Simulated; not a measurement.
# Cr8Nd4, a composed functional: a self-consistent calculation at fixed positions

Program: an electronic-structure code (development build), plane waves with its own PAW datasets. The cell is a known structure type with other elements put in, at an estimated volume. It was generated, and needn't be a real material.

## Input

Lengths are in Å, energies in eV and positions fractional. Keys for the starting density, mixing and convergence are left out.

```yaml
crystal:
  lattice:
    - [5.466318, 0.0, 0.0]
    - [-2.733159, 4.733973, 0.0]
    - [0.0, 0.0, 8.872238]
  atoms:
    - { symbol: Cr, position: [0.833, 0.666, 0.25] }
    - { symbol: Cr, position: [0.167, 0.833, 0.75] }
    - { symbol: Cr, position: [0.334, 0.167, 0.25] }
    - { symbol: Cr, position: [0.167, 0.334, 0.75] }
    - { symbol: Cr, position: [0.833, 0.167, 0.25] }
    - { symbol: Cr, position: [0.666, 0.833, 0.75] }
    - { symbol: Cr, position: [0.0, 0.0, 0.0] }
    - { symbol: Cr, position: [0.0, 0.0, 0.5] }
    - { symbol: Nd, position: [0.3333, 0.6667, 0.0625] }
    - { symbol: Nd, position: [0.6666, 0.3333, 0.5625] }
    - { symbol: Nd, position: [0.3333, 0.6667, 0.4375] }
    - { symbol: Nd, position: [0.6667, 0.3334, 0.9375] }
kpoints:
  mp_grid: { grid: [4, 4, 2], shift: [0.0, 0.0, 0.5] }
magnetization:
  spin_polarized: false
scf:
  occupations: { method: methfessel_paxton, width: 0.052 }
  lower_state_search: "off"
hamiltonian:
  pseudopotentials: { kind: paw }
  xc: { exchange: b88, correlation: pbe }
basis:
  ecutwfc: 420
```

## Result

- Free energy: -56489.9401 eV per cell, -4707.4950 eV per atom (its zero depends on the PAW datasets)
- Energy extrapolated to zero smearing: -56489.9402 eV per cell
- Valence electrons: 168
- k-points at the start of the run: 10
- Spin: not polarised

Electrons near each atom are the smooth valence density's integral over a sphere (radii in Å: Cr 1.40, Nd 1.40). The spheres may overlap, only waves up to 11 Å⁻¹ are summed, and the values aren't ionic charges.

| Atom | Electrons |
|---|---|
| Cr 1 | 13.26 |
| Cr 2 | 13.26 |
| Cr 3 | 13.26 |
| Cr 4 | 13.26 |
| Cr 5 | 13.26 |
| Cr 6 | 13.26 |
| Cr 7 | 13.27 |
| Cr 8 | 13.27 |
| Nd 9 | 11.65 |
| Nd 10 | 11.65 |
| Nd 11 | 11.65 |
| Nd 12 | 11.65 |

Long-wave Fourier components of the smooth valence density, as its integral over the cell times exp(-iG·r), in electrons:

| h k l | d, Å | Re | Im |
|---|---|---|---|
| 0 1 0 | 4.734 | 15.1 | 0.00 |
| 1 0 0 | 4.734 | 15.1 | 0.00 |
| 1 -1 0 | 4.734 | 15.1 | -0.01 |
| 0 0 2 | 4.436 | -18.9 | 0.00 |
| 0 1 1 | 4.177 | -7.40 | 0.00 |
| 0 1 -1 | 4.177 | 7.39 | 0.00 |
| 1 0 1 | 4.177 | 7.40 | 0.00 |
| 1 0 -1 | 4.177 | -7.39 | 0.00 |
| 1 -1 1 | 4.177 | -7.39 | 0.00 |
| 1 -1 -1 | 4.177 | 7.39 | 0.00 |
| 0 1 2 | 3.237 | -0.14 | 0.00 |
| 0 1 -2 | 3.237 | -0.13 | 0.00 |
| 1 0 2 | 3.237 | -0.14 | 0.00 |
| 1 0 -2 | 3.237 | -0.13 | 0.00 |

This state isn't known to be the ground state.
